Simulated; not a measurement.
# Pd5Ba, PBE with spin-orbit coupling: a self-consistent calculation at fixed positions

Program: an electronic-structure code (development build), plane waves with its own PAW datasets. The cell is a known structure type with other elements put in, then strained and with its atoms displaced. It was generated, and needn't be a real material.

## Input

Lengths are in Å, energies in eV and positions fractional. Keys for the starting density, mixing and convergence are left out.

```yaml
crystal:
  lattice:
    - [2.808384, 4.922013, -0.090342]
    - [-2.615442, 4.810618, -0.078504]
    - [-0.009659, -0.079537, 4.38781]
  atoms:
    - { symbol: Pd, position: [0.307081, 0.342964, 0.001955], spin: 1, spin_axis: [-0.0022, -0.01812, 0.99983] }
    - { symbol: Pd, position: [0.655915, 0.64945, 0.01531], spin: 1, spin_axis: [-0.0022, -0.01812, 0.99983] }
    - { symbol: Pd, position: [0.517158, 0.485637, 0.503399], spin: 1, spin_axis: [-0.0022, -0.01812, 0.99983] }
    - { symbol: Pd, position: [0.505298, 0.989857, 0.477397], spin: 1, spin_axis: [-0.0022, -0.01812, 0.99983] }
    - { symbol: Pd, position: [0.983857, 0.522945, 0.499376], spin: 1, spin_axis: [-0.0022, -0.01812, 0.99983] }
    - { symbol: Ba, position: [0.981512, 0.019638, 0.008448] }
kpoints:
  mp_grid: { grid: [4, 4, 4], shift: [0.0, 0.5, 0.5] }
magnetization:
  noncollinear: true
  spin_orbit: true
scf:
  occupations: { method: fermi_dirac, width: 0.1157 }
hamiltonian:
  pseudopotentials: { kind: paw_fr }
  xc: pbe
basis:
  ecutwfc: 420
```

## Result

- Free energy: -40830.7000 eV per cell, -6805.1167 eV per atom (its zero depends on the PAW datasets)
- Energy extrapolated to zero smearing: -40830.5655 eV per cell
- Valence electrons: 100
- k-points at the start of the run: 64
- Spin: spinor wavefunctions, with every site's spin moment under 0.01 μB

Electrons near each atom are the smooth valence density's integral over a sphere (radii in Å: Pd 1.40, Ba 1.40). The spheres may overlap, only waves up to 11 Å⁻¹ are summed, and the values aren't ionic charges.

| Atom | Electrons |
|---|---|
| Pd 1 | 17.28 |
| Pd 2 | 17.37 |
| Pd 3 | 17.31 |
| Pd 4 | 17.35 |
| Pd 5 | 17.33 |
| Ba 6 | 7.44 |

Long-wave Fourier components of the smooth valence density, as the integral over the cell of the density times exp(-iG·r), in electrons:

| h k l | d, Å | Re | Im |
|---|---|---|---|
| 1 1 0 | 4.861 | -22.8 | -2.10 |
| 1 0 0 | 4.817 | -22.5 | 2.78 |
| 0 1 0 | 4.655 | -25.6 | 0.57 |
| 0 0 1 | 4.386 | -8.60 | -3.69 |
| 1 1 -1 | 3.315 | 5.88 | -3.92 |
| 1 0 -1 | 3.277 | 4.07 | -5.87 |
| 0 1 -1 | 3.215 | 1.13 | -0.93 |
| 1 0 1 | 3.211 | 5.73 | -1.94 |
| 1 1 1 | 3.200 | 3.54 | 0.81 |
| 0 1 1 | 3.170 | 2.93 | -3.61 |
| 2 1 0 | 2.832 | 13.4 | 6.65 |
| 1 2 0 | 2.733 | 12.8 | -0.65 |
| 1 -1 0 | 2.710 | 13.1 | -1.06 |
| 2 2 0 | 2.430 | 20.3 | -3.55 |

This state isn't known to be the ground state.
